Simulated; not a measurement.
# AgZnMn4Sb2, r2SCAN: a self-consistent calculation at fixed positions

Program: an electronic-structure code (development build), plane waves with its own PAW datasets. The cell is a stack of two films. It was generated, and needn't be a real material.

## Input

Lengths are in Å, energies in eV and positions fractional. Keys for the starting density, mixing and convergence are left out.

```yaml
crystal:
  lattice:
    - [3.648896, -0.008895, -0.023043]
    - [0.008895, -3.70628, -0.034768]
    - [-0.071973, 0.108597, 11.517792]
  atoms:
    - { symbol: Ag, position: [0.301843, 0.842347, 0.154955] }
    - { symbol: Zn, position: [0.765277, 0.384359, 0.052304] }
    - { symbol: Mn, position: [0.254769, 0.405834, 0.878843] }
    - { symbol: Mn, position: [0.723315, 0.905512, 0.897609] }
    - { symbol: Sb, position: [0.231422, 0.868412, 0.675557] }
    - { symbol: Sb, position: [0.738028, 0.419224, 0.356624] }
    - { symbol: Mn, position: [0.275268, 0.910902, 0.368557] }
    - { symbol: Mn, position: [0.753396, 0.407767, 0.66821] }
kpoints:
  mp_grid: { grid: [5, 5, 2], shift: [0.0, 0.5, 0.5] }
magnetization:
  spin_polarized: false
scf:
  occupations: { method: fermi_dirac }
  lower_state_search: "off"
hamiltonian:
  pseudopotentials: { kind: paw }
  xc: r2scan
basis:
  ecutwfc: 500
```

## Result

- Free energy: -39533.9406 eV per cell, -4941.7426 eV per atom (its zero depends on the PAW datasets)
- Energy extrapolated to zero smearing: -39533.6471 eV per cell
- Valence electrons: 121
- k-points at the start of the run: 25
- Spin: not polarised

Electrons near each atom are the smooth valence density's integral over a sphere (radii in Å: Ag 1.40, Zn 1.40, Mn 1.40, Sb 1.40). The spheres may overlap, only waves up to 11 Å⁻¹ are summed, and the values aren't ionic charges.

| Atom | Electrons |
|---|---|
| Ag 1 | 18.05 |
| Zn 2 | 11.24 |
| Mn 3 | 14.29 |
| Mn 4 | 14.31 |
| Sb 5 | 13.25 |
| Sb 6 | 13.21 |
| Mn 7 | 14.53 |
| Mn 8 | 14.45 |

Long-wave Fourier components of the smooth valence density, as its integral over the cell times exp(-iG·r), in electrons:

| h k l | d, Å | Re | Im |
|---|---|---|---|
| 0 0 1 | 11.516 | 11.2 | 3.34 |
| 0 0 2 | 5.758 | -11.8 | 8.13 |
| 0 0 3 | 3.838 | 20.4 | -4.97 |
| 0 1 0 | 3.706 | -1.03 | 8.31 |
| 1 0 0 | 3.649 | -7.17 | -4.27 |
| 0 1 -1 | 3.547 | -8.72 | 7.57 |
| 0 1 1 | 3.509 | 6.92 | -7.60 |
| 1 0 -1 | 3.491 | 6.07 | -3.04 |
| 1 0 1 | 3.466 | -10.9 | 7.42 |
| 0 1 -2 | 3.143 | -9.70 | -8.38 |
| 1 0 -2 | 3.099 | 3.44 | 14.5 |
| 0 1 2 | 3.090 | 2.37 | -6.73 |
| 1 0 2 | 3.065 | -0.98 | 10.1 |
| 0 0 4 | 2.879 | -50.2 | 18.6 |

This state isn't known to be the ground state.
